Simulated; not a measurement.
# Rb8Te8Au7, r2SCAN: a self-consistent calculation at fixed positions

Program: an electronic-structure code (development build), plane waves with its own PAW datasets. The cell is a crystal's, with a point defect. It was generated, and needn't be a real material.

## Input

Lengths are in Å, energies in eV and positions fractional. Keys for the starting density, mixing and convergence are left out.

```yaml
crystal:
  lattice:
    - [6.580923, 3.933844, -0.055485]
    - [-4.301766, 7.719569, 0.008622]
    - [4.299631, 0.009801, 10.45173]
  atoms:
    - { symbol: Rb, position: [0.010377, 0.994043, 0.0053] }
    - { symbol: Rb, position: [0.010745, 0.530526, 0.017685] }
    - { symbol: Rb, position: [0.512492, 0.25209, 0.000593] }
    - { symbol: Rb, position: [0.500778, 0.756917, 0.995396] }
    - { symbol: Rb, position: [0.248493, 0.352246, 0.483207] }
    - { symbol: Rb, position: [0.231457, 0.870571, 0.521345] }
    - { symbol: Rb, position: [0.749595, 0.145065, 0.514071] }
    - { symbol: Rb, position: [0.76947, 0.611301, 0.484843] }
    - { symbol: Te, position: [0.288867, 0.173606, 0.75508] }
    - { symbol: Te, position: [0.316443, 0.700167, 0.770392] }
    - { symbol: Te, position: [0.79597, 0.4207, 0.741293] }
    - { symbol: Te, position: [0.772792, 0.947675, 0.754728] }
    - { symbol: Te, position: [0.197804, 0.048549, 0.246] }
    - { symbol: Te, position: [0.233951, 0.586389, 0.243962] }
    - { symbol: Te, position: [0.689587, 0.31249, 0.261446] }
    - { symbol: Te, position: [0.706293, 0.788663, 0.233472] }
    - { symbol: Au, position: [0.056113, 0.317525, 0.265726] }
    - { symbol: Au, position: [0.062467, 0.807308, 0.251011] }
    - { symbol: Au, position: [0.536909, 0.081193, 0.269984] }
    - { symbol: Au, position: [0.54757, 0.578506, 0.240731] }
    - { symbol: Au, position: [0.460436, 0.952519, 0.758833] }
    - { symbol: Au, position: [0.938214, 0.173453, 0.78225] }
    - { symbol: Au, position: [0.990551, 0.669873, 0.731988] }
kpoints:
  mp_grid: { grid: [3, 2, 2], shift: [0.0, 0.5, 0.5] }
magnetization:
  spin_polarized: false
scf:
  occupations: { method: fermi_dirac }
  lower_state_search: "off"
hamiltonian:
  pseudopotentials: { kind: paw }
  xc: r2scan
basis:
  ecutwfc: 500
```

## Result

- Free energy: -174338.0860 eV per cell, -7579.9168 eV per atom (its zero depends on the PAW datasets)
- Energy extrapolated to zero smearing: -174338.0231 eV per cell
- Valence electrons: 333
- k-points at the start of the run: 6
- Spin: not polarised

Electrons near each atom are the smooth valence density's integral over a sphere (radii in Å: Rb 1.40, Te 1.40, Au 1.40). The spheres may overlap, only waves up to 11 Å⁻¹ are summed, and the values aren't ionic charges.

| Atom | Electrons |
|---|---|
| Rb 1 | 7.50 |
| Rb 2 | 7.50 |
| Rb 3 | 7.49 |
| Rb 4 | 7.51 |
| Rb 5 | 7.50 |
| Rb 6 | 7.49 |
| Rb 7 | 7.49 |
| Rb 8 | 7.48 |
| Te 9 | 14.42 |
| Te 10 | 14.27 |
| Te 11 | 14.22 |
| Te 12 | 14.48 |
| Te 13 | 14.43 |
| Te 14 | 14.60 |
| Te 15 | 14.38 |
| Te 16 | 14.51 |
| Au 17 | 17.96 |
| Au 18 | 18.31 |
| Au 19 | 18.07 |
| Au 20 | 18.41 |
| Au 21 | 18.38 |
| Au 22 | 18.14 |
| Au 23 | 17.89 |

Long-wave Fourier components of the smooth valence density, as its integral over the cell times exp(-iG·r), in electrons:

| h k l | d, Å | Re | Im |
|---|---|---|---|
| 0 0 1 | 10.481 | 3.14 | -19.0 |
| 0 1 0 | 8.647 | 17.9 | 7.78 |
| 0 1 -1 | 7.459 | 3.88 | -17.6 |
| 1 0 0 | 7.230 | 11.0 | -0.43 |
| 1 0 1 | 7.165 | -11.3 | 14.1 |
| 0 1 1 | 6.088 | 3.31 | 28.9 |
| 1 1 0 | 5.828 | -3.52 | -11.0 |
| 1 -1 1 | 5.642 | -4.11 | -18.6 |
| 1 1 1 | 5.400 | 12.9 | -14.4 |
| 1 -1 0 | 5.303 | -25.6 | -3.48 |
| 0 0 2 | 5.240 | -162 | 9.22 |
| 1 0 -1 | 5.200 | 4.95 | -16.5 |
| 1 0 2 | 5.127 | -3.89 | -2.37 |
| 0 1 -2 | 4.952 | -30.6 | -15.2 |

This state isn't known to be the ground state.
